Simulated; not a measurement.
# La2F2O2, PBE: a self-consistent calculation at fixed positions

Program: an electronic-structure code (development build), plane waves with its own PAW datasets. The cell matches entry 7037053 of the Crystallography Open Database, at 0.976 times its volume per atom.

## Input

Lengths are in Å, energies in eV and positions fractional. Keys for the starting density, mixing and convergence are left out.

```yaml
crystal:
  lattice:
    - [4.052084, 0.0, 0.0]
    - [0.0, 4.052084, 0.0]
    - [0.0, 0.0, 5.782952]
  atoms:
    - { symbol: La, position: [0.5, 0.0, 0.7849] }
    - { symbol: La, position: [0.0, 0.5, 0.2151] }
    - { symbol: F, position: [0.0, 0.0, 0.5] }
    - { symbol: F, position: [0.5, 0.5, 0.5] }
    - { symbol: O, position: [0.0, 0.0, 0.0] }
    - { symbol: O, position: [0.5, 0.5, 0.0] }
kpoints:
  mp_grid: { grid: [5, 5, 3], shift: [0.0, 0.0, 0.0] }
magnetization:
  spin_polarized: false
scf:
  occupations: { method: gaussian, width: 0.0759 }
  lower_state_search: "off"
hamiltonian:
  pseudopotentials: { kind: paw }
  xc: pbe
basis:
  ecutwfc: 420
```

## Result

- Free energy: -15264.3564 eV per cell, -2544.0594 eV per atom (its zero depends on the PAW datasets)
- Energy extrapolated to zero smearing: -15264.3564 eV per cell
- Valence electrons: 48
- k-points at the start of the run: 12
- Spin: not polarised

Electrons near each atom are the smooth valence density's integral over a sphere (radii in Å: La 1.40, F 0.96, O 0.95). The spheres may overlap, only waves up to 11 Å⁻¹ are summed, and the values aren't ionic charges.

| Atom | Electrons |
|---|---|
| La 1 | 8.28 |
| La 2 | 8.28 |
| F 3 | 6.71 |
| F 4 | 6.71 |
| O 5 | 5.72 |
| O 6 | 5.72 |

Long-wave Fourier components of the smooth valence density, as its integral over the cell times exp(-iG·r), in electrons:

| h k l | d, Å | Re | Im |
|---|---|---|---|
| 0 0 1 | 5.783 | 1.71 | 0.00 |
| 0 1 1 | 3.318 | 0.00 | 9.35 |
| 0 1 -1 | 3.318 | 0.00 | -9.35 |
| 1 0 1 | 3.318 | 0.00 | -9.35 |
| 1 0 -1 | 3.318 | 0.00 | 9.35 |
| 0 0 2 | 2.892 | 12.9 | 0.00 |
| 1 1 0 | 2.865 | 12.2 | 0.00 |
| 1 -1 0 | 2.865 | 12.2 | 0.00 |
| 1 1 1 | 2.567 | -3.21 | 0.00 |
| 1 1 -1 | 2.567 | -3.21 | 0.00 |
| 1 -1 1 | 2.567 | -3.21 | 0.00 |
| 1 -1 -1 | 2.567 | -3.21 | 0.00 |
| 0 1 2 | 2.354 | 0.00 | 2.03 |
| 0 1 -2 | 2.354 | 0.00 | -2.03 |

This state isn't known to be the ground state.
